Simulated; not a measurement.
# TeK2Ga6, r2SCAN: a self-consistent calculation at fixed positions

Program: an electronic-structure code (development build), plane waves with its own PAW datasets. The cell is a known structure type with other elements put in, then strained and with its atoms displaced. It was generated, and needn't be a real material.

## Input

Lengths are in Å, energies in eV and positions fractional. Keys for the starting density, mixing and convergence are left out.

```yaml
crystal:
  lattice:
    - [0.022153, 6.578743, -0.044654]
    - [6.772763, 0.022153, -0.020872]
    - [3.412217, 3.332023, -4.760015]
  atoms:
    - { symbol: Te, position: [0.992962, 0.002719, 0.963718] }
    - { symbol: K, position: [0.277542, 0.723834, 0.479659] }
    - { symbol: K, position: [0.68687, 0.20657, 0.585087] }
    - { symbol: Ga, position: [0.247969, 0.235045, 0.507157] }
    - { symbol: Ga, position: [0.736408, 0.717316, 0.53882] }
    - { symbol: Ga, position: [0.286534, 0.298007, 0.943951] }
    - { symbol: Ga, position: [0.230378, 0.733709, 0.029057] }
    - { symbol: Ga, position: [0.779501, 0.780641, 0.945681] }
    - { symbol: Ga, position: [0.764563, 0.267622, 0.958506] }
kpoints:
  mp_grid: { grid: [4, 4, 4], shift: [0.5, 0.5, 0.0] }
magnetization:
  spin_polarized: false
scf:
  occupations: { method: fermi_dirac }
  lower_state_search: "off"
hamiltonian:
  pseudopotentials: { kind: paw }
  xc: r2scan
basis:
  ecutwfc: 500
```

## Result

- Free energy: -32813.0710 eV per cell, -3645.8968 eV per atom (its zero depends on the PAW datasets)
- Energy extrapolated to zero smearing: -32813.0137 eV per cell
- Valence electrons: 112
- k-points at the start of the run: 32
- Spin: not polarised

Electrons near each atom are the smooth valence density's integral over a sphere (radii in Å: Te 1.40, K 1.40, Ga 1.40). The spheres may overlap, only waves up to 11 Å⁻¹ are summed, and the values aren't ionic charges.

| Atom | Electrons |
|---|---|
| Te 1 | 14.95 |
| K 2 | 7.94 |
| K 3 | 7.97 |
| Ga 4 | 12.28 |
| Ga 5 | 11.81 |
| Ga 6 | 11.83 |
| Ga 7 | 11.97 |
| Ga 8 | 12.30 |
| Ga 9 | 12.06 |

Long-wave Fourier components of the smooth valence density, as its integral over the cell times exp(-iG·r), in electrons:

| h k l | d, Å | Re | Im |
|---|---|---|---|
| 0 1 1 | 5.522 | 17.4 | 2.89 |
| 0 1 0 | 5.490 | 9.08 | 0.07 |
| 1 0 1 | 5.434 | 7.57 | 3.62 |
| 1 0 0 | 5.366 | 10.2 | 0.21 |
| 1 1 1 | 4.734 | 20.7 | 6.06 |
| 0 0 1 | 4.727 | 20.0 | 16.8 |
| 1 -1 0 | 4.703 | 21.1 | 0.40 |
| 0 2 1 | 3.386 | 1.40 | 9.68 |
| 1 1 2 | 3.369 | 0.47 | 2.80 |
| 1 -1 1 | 3.343 | 0.74 | 10.3 |
| 1 -1 -1 | 3.325 | -0.28 | -7.04 |
| 1 1 0 | 3.322 | 2.81 | 8.45 |
| 2 0 1 | 3.289 | 1.15 | 2.38 |
| 1 2 2 | 2.885 | 9.06 | 3.85 |

This state isn't known to be the ground state.
